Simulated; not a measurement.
# Zr6In2, a composed functional: a self-consistent calculation at fixed positions

Program: an electronic-structure code (development build), plane waves with its own PAW datasets. The cell is a known structure type with other elements put in, at an estimated volume, with no exact symmetry. It was generated, and needn't be a real material.

## Input

Lengths are in Å, energies in eV and positions fractional. Keys for the starting density, mixing and convergence are left out.

```yaml
crystal:
  lattice:
    - [8.64061938, -0.02980458, -0.03938096]
    - [-0.01490279, 4.38657461, 0.00163606]
    - [-0.01969048, 0.00163606, 4.33332647]
  atoms:
    - { symbol: Zr, position: [0.993187, 0.541992, 0.503683] }
    - { symbol: Zr, position: [0.4991, 0.494838, 0.503964] }
    - { symbol: Zr, position: [0.249932, 0.011713, 0.506585] }
    - { symbol: Zr, position: [0.750771, 0.999244, 0.517343] }
    - { symbol: Zr, position: [0.247526, 0.500547, 0.015249] }
    - { symbol: Zr, position: [0.748445, 0.49545, 0.988737] }
    - { symbol: In, position: [0.991634, 0.999159, 0.013965] }
    - { symbol: In, position: [0.508154, 0.99105, 0.983524] }
kpoints:
  mp_grid: { grid: [2, 4, 4], shift: [0.0, 0.0, 0.5] }
magnetization:
  spin_polarized: false
scf:
  occupations: { method: fermi_dirac }
  lower_state_search: "off"
hamiltonian:
  pseudopotentials: { kind: paw }
  xc: { exchange: { pbe: 0.64, rpbe: 0.36 }, correlation: pbe }
basis:
  ecutwfc: 420
```

## Result

- Free energy: -36320.6822 eV per cell, -4540.0853 eV per atom (its zero depends on the PAW datasets)
- Energy extrapolated to zero smearing: -36320.5735 eV per cell
- Valence electrons: 98
- k-points at the start of the run: 16
- Spin: not polarised

Electrons near each atom are the smooth valence density's integral over a sphere (radii in Å: Zr 1.40, In 1.40). The spheres may overlap, only waves up to 11 Å⁻¹ are summed, and the values aren't ionic charges.

| Atom | Electrons |
|---|---|
| Zr 1 | 10.23 |
| Zr 2 | 10.21 |
| Zr 3 | 10.18 |
| Zr 4 | 10.25 |
| Zr 5 | 10.17 |
| Zr 6 | 10.24 |
| In 7 | 11.80 |
| In 8 | 11.79 |

Long-wave Fourier components of the smooth valence density, as its integral over the cell times exp(-iG·r), in electrons:

| h k l | d, Å | Re | Im |
|---|---|---|---|
| 1 0 0 | 8.640 | 0.11 | 1.66 |
| 0 1 0 | 4.386 | 3.12 | 1.76 |
| 0 0 1 | 4.333 | 2.74 | 1.63 |
| 2 0 0 | 4.320 | 2.74 | 0.49 |
| 1 -1 0 | 3.922 | 0.76 | -1.13 |
| 1 1 0 | 3.901 | -0.20 | 2.52 |
| 1 0 -1 | 3.888 | 1.84 | 2.51 |
| 1 0 1 | 3.859 | -1.80 | -1.07 |
| 2 -1 0 | 3.089 | 3.64 | -2.64 |
| 0 1 1 | 3.084 | 3.15 | 0.23 |
| 0 1 -1 | 3.082 | 3.24 | -1.56 |
| 2 0 -1 | 3.073 | 3.15 | -0.57 |
| 2 1 0 | 3.067 | 3.44 | 2.23 |
| 2 0 1 | 3.046 | 3.40 | -1.28 |

This state isn't known to be the ground state.
